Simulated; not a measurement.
# In6Ge10, r2SCAN: a self-consistent calculation at fixed positions

Program: an electronic-structure code (development build), plane waves with its own PAW datasets. The cell is a known structure type with other elements put in, at an estimated volume. It was generated, and needn't be a real material.

## Input

Lengths are in Å, energies in eV and positions fractional. Keys for the starting density, mixing and convergence are left out.

```yaml
crystal:
  lattice:
    - [-5.672376, 0.0, 0.0]
    - [2.836188, 0.0, 6.759015]
    - [2.836188, 8.509446, 0.0]
  atoms:
    - { symbol: In, position: [0.99981, 0.99962, 0.0] }
    - { symbol: In, position: [0.24981, 0.49962, 0.5] }
    - { symbol: In, position: [0.57782, 0.51308, 0.16358] }
    - { symbol: In, position: [0.93526, 0.51308, 0.83642] }
    - { symbol: In, position: [0.34884, 0.01308, 0.66358] }
    - { symbol: In, position: [0.66424, 0.01308, 0.33642] }
    - { symbol: Ge, position: [0.44752, 0.89504, 0.0] }
    - { symbol: Ge, position: [0.69752, 0.39504, 0.5] }
    - { symbol: Ge, position: [0.92233, 0.31176, 0.13536] }
    - { symbol: Ge, position: [0.38943, 0.31176, 0.86464] }
    - { symbol: Ge, position: [0.77479, 0.81176, 0.63536] }
    - { symbol: Ge, position: [0.03697, 0.81176, 0.36464] }
    - { symbol: Ge, position: [0.17925, 0.67344, 0.17394] }
    - { symbol: Ge, position: [0.49419, 0.67344, 0.82606] }
    - { symbol: Ge, position: [0.91813, 0.17344, 0.67394] }
    - { symbol: Ge, position: [0.25531, 0.17344, 0.32606] }
kpoints:
  mp_grid: { grid: [4, 3, 2], shift: [0.0, 0.5, 0.5] }
magnetization:
  spin_polarized: false
scf:
  occupations: { method: fermi_dirac }
  lower_state_search: "off"
hamiltonian:
  pseudopotentials: { kind: paw }
  xc: r2scan
basis:
  ecutwfc: 500
```

## Result

- Free energy: -76694.1665 eV per cell, -4793.3854 eV per atom (its zero depends on the PAW datasets)
- Energy extrapolated to zero smearing: -76694.0583 eV per cell
- Valence electrons: 218
- k-points at the start of the run: 12
- Spin: not polarised

Electrons near each atom are the smooth valence density's integral over a sphere (radii in Å: In 1.40, Ge 1.40). The spheres may overlap, only waves up to 11 Å⁻¹ are summed, and the values aren't ionic charges.

| Atom | Electrons |
|---|---|
| In 1 | 11.41 |
| In 2 | 11.41 |
| In 3 | 11.42 |
| In 4 | 11.42 |
| In 5 | 11.42 |
| In 6 | 11.42 |
| Ge 7 | 12.94 |
| Ge 8 | 12.94 |
| Ge 9 | 12.98 |
| Ge 10 | 12.98 |
| Ge 11 | 12.98 |
| Ge 12 | 12.98 |
| Ge 13 | 13.09 |
| Ge 14 | 13.09 |
| Ge 15 | 13.08 |
| Ge 16 | 13.08 |

Long-wave Fourier components of the smooth valence density, as its integral over the cell times exp(-iG·r), in electrons:

| h k l | d, Å | Re | Im |
|---|---|---|---|
| 0 1 1 | 5.293 | -3.89 | 6.82 |
| 0 1 -1 | 5.293 | -3.89 | 6.81 |
| 1 0 0 | 5.000 | 2.29 | -3.74 |
| 1 0 -1 | 5.000 | 3.74 | 2.29 |
| 1 -1 0 | 5.000 | 2.29 | 3.74 |
| 1 -1 -1 | 5.000 | 3.74 | -2.28 |
| 0 0 2 | 4.255 | -8.10 | 0.00 |
| 1 0 1 | 3.845 | -17.1 | -21.8 |
| 1 0 -2 | 3.845 | -21.8 | 17.1 |
| 1 -1 1 | 3.845 | -17.1 | 21.8 |
| 1 -1 -2 | 3.845 | -21.8 | -17.1 |
| 1 1 0 | 3.455 | 7.09 | -9.52 |
| 1 1 -1 | 3.455 | -9.53 | -7.10 |
| 1 -2 0 | 3.455 | 7.10 | 9.52 |

This state isn't known to be the ground state.
